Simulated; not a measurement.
# CrRb2F6, a composed functional: a self-consistent calculation at fixed positions

Program: an electronic-structure code (development build), plane waves with its own PAW datasets. The cell is a slab in vacuum. It was generated, and needn't be a real material.

## Input

Lengths are in Å, energies in eV and positions fractional. Keys for the starting density, mixing and convergence are left out.

```yaml
crystal:
  lattice:
    - [5.942067, 0.0, 0.0]
    - [-0.800765, -8.097014, 0.0]
    - [0.0, 0.0, 18.81544505]
  atoms:
    - { symbol: Cr, position: [0.58597, 0.400318, 0.54655325], spin: 3.0 }
    - { symbol: Rb, position: [0.103139, 0.648674, 0.54705333] }
    - { symbol: Rb, position: [0.102913, 0.146376, 0.54824348] }
    - { symbol: F, position: [0.593044, 0.600091, 0.54823838] }
    - { symbol: F, position: [0.791266, 0.394873, 0.4866893] }
    - { symbol: F, position: [0.595084, 0.197735, 0.54699801] }
    - { symbol: F, position: [0.889302, 0.90351, 0.45209282] }
    - { symbol: F, position: [0.295378, 0.898345, 0.45175652] }
    - { symbol: F, position: [0.398484, 0.405193, 0.48397271] }
kpoints:
  mp_grid: { grid: [3, 3, 1], shift: [0.5, 0.0, 0.0] }
magnetization:
  spin_polarized: true
scf:
  occupations: { method: fermi_dirac, width: 0.0217 }
hamiltonian:
  pseudopotentials: { kind: paw }
  xc: { exchange: r2scan, correlation: pbesol }
efield:
  axis: 3
  dipole_correction: true
  amplitude: -0.254
basis:
  ecutwfc: 500
```

## Result

- Free energy: -14822.3042 eV per cell, -1646.9227 eV per atom (its zero depends on the PAW datasets)
- Energy extrapolated to zero smearing: -14822.3042 eV per cell
- Valence electrons: 74
- k-points at the start of the run: 5
- Spin: collinear
- Total spin moment of the cell: about 2.0 μB

Electrons near each atom are the smooth valence density's integral over a sphere (radii in Å: Cr 1.40, Rb 1.40, F 0.96). The spheres may overlap, only waves up to 11 Å⁻¹ are summed, and the values aren't ionic charges. The spin moments are the program's own, from other spheres that don't overlap.

| Atom | Electrons | Spin moment, μB |
|---|---|---|
| Cr 1 | 17.24 | 1.87 |
| Rb 2 | 7.45 | 0.00 |
| Rb 3 | 7.45 | 0.00 |
| F 4 | 6.91 | 0.07 |
| F 5 | 6.83 | 0.02 |
| F 6 | 6.88 | 0.07 |
| F 7 | 6.49 | -0.52 |
| F 8 | 6.50 | -0.50 |
| F 9 | 6.86 | 0.03 |

Long-wave Fourier components of the smooth valence density, as the integral over the cell of the density times exp(-iG·r), in electrons:

| h k l | d, Å | Re | Im |
|---|---|---|---|
| 0 0 1 | 18.815 | -70.5 | 7.41 |
| 0 0 2 | 9.408 | 60.7 | -13.4 |
| 0 1 0 | 8.097 | -13.4 | -9.86 |
| 0 1 1 | 7.438 | 17.7 | 3.41 |
| 0 1 -1 | 7.438 | 8.59 | 15.9 |
| 0 0 3 | 6.272 | -46.5 | 16.9 |
| 0 1 2 | 6.137 | -20.8 | 2.40 |
| 0 1 -2 | 6.137 | -4.07 | -20.7 |
| 1 0 0 | 5.913 | -11.0 | 5.78 |
| 1 0 1 | 5.641 | 8.57 | -9.36 |
| 1 0 -1 | 5.641 | 12.8 | -1.98 |
| 1 -1 0 | 5.016 | 8.50 | -21.4 |
| 1 0 2 | 5.006 | -5.65 | 12.3 |
| 1 0 -2 | 5.006 | -13.7 | -1.65 |

This state isn't known to be the ground state.
